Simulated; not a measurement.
# MoO3Ca, PBE +U: a self-consistent calculation at fixed positions

Program: an electronic-structure code (development build), plane waves with its own PAW datasets. The cell is a known structure type with other elements put in, at an estimated volume. It was generated, and needn't be a real material.

## Input

Lengths are in Å, energies in eV and positions fractional. Keys for the starting density, mixing and convergence are left out.

```yaml
crystal:
  lattice:
    - [3.9346267, 0.0, 0.0]
    - [0.0, 3.9346267, 0.0]
    - [0.0, 0.0, 3.9346267]
  atoms:
    - { symbol: Mo, position: [0.0, 0.0, 0.0], spin: 2.0 }
    - { symbol: O, position: [0.5, 0.0, 0.0] }
    - { symbol: O, position: [0.0, 0.5, 0.0] }
    - { symbol: O, position: [0.0, 0.0, 0.5] }
    - { symbol: Ca, position: [0.5, 0.5, 0.5] }
kpoints:
  mp_grid: { grid: [5, 5, 5], shift: [0.0, 0.0, 0.0] }
magnetization:
  spin_polarized: true
scf:
  occupations: { method: fermi_dirac, width: 0.0685 }
hamiltonian:
  pseudopotentials: { kind: paw }
  xc: pbe
  hubbard:
    sites: [{ species: Mo, l: d, u_eff: 3.88 }]
    projectors: all-electron-ortho-atomic
basis:
  ecutwfc: 420
```

## Result

- Free energy: -8474.9445 eV per cell, -1694.9889 eV per atom (its zero depends on the PAW datasets)
- Energy extrapolated to zero smearing: -8474.9205 eV per cell
- Valence electrons: 42
- k-points at the start of the run: 10
- Spin: collinear
- Total spin moment of the cell: about 2.0 μB

Electrons near each atom are the smooth valence density's integral over a sphere (radii in Å: Mo 1.40, O 0.95, Ca 1.40). The spheres may overlap, only waves up to 11 Å⁻¹ are summed, and the values aren't ionic charges. The spin moments are the program's own, from other spheres that don't overlap.

| Atom | Electrons | Spin moment, μB |
|---|---|---|
| Mo 1 | 13.52 | 1.09 |
| O 2 | 5.79 | 0.01 |
| O 3 | 5.79 | 0.01 |
| O 4 | 5.79 | 0.01 |
| Ca 5 | 8.32 | 0.02 |

Eigenvalues of the Hubbard occupation matrices (spin up; spin down):

- Mo 1 4d: 0.35 0.35 0.80 0.80 0.80; 0.20 0.20 0.20 0.32 0.32

Long-wave Fourier components of the smooth valence density, as the integral over the cell of the density times exp(-iG·r), in electrons:

| h k l | d, Å | Re | Im |
|---|---|---|---|
| 0 0 1 | 3.935 | 7.90 | 0.00 |
| 0 1 0 | 3.935 | 7.90 | 0.00 |
| 1 0 0 | 3.935 | 7.90 | 0.00 |
| 0 1 1 | 2.782 | 7.94 | 0.00 |
| 0 1 -1 | 2.782 | 7.94 | 0.00 |
| 1 0 1 | 2.782 | 7.94 | 0.00 |
| 1 0 -1 | 2.782 | 7.94 | 0.00 |
| 1 1 0 | 2.782 | 7.94 | 0.00 |
| 1 -1 0 | 2.782 | 7.94 | 0.00 |
| 1 1 1 | 2.272 | -9.53 | 0.00 |
| 1 1 -1 | 2.272 | -9.53 | 0.00 |
| 1 -1 1 | 2.272 | -9.53 | 0.00 |
| 1 -1 -1 | 2.272 | -9.53 | 0.00 |
| 0 0 2 | 1.967 | 16.6 | 0.00 |

A later search on this cell and these settings reached a state 1.6 meV per atom lower, so the state above isn't the ground state.
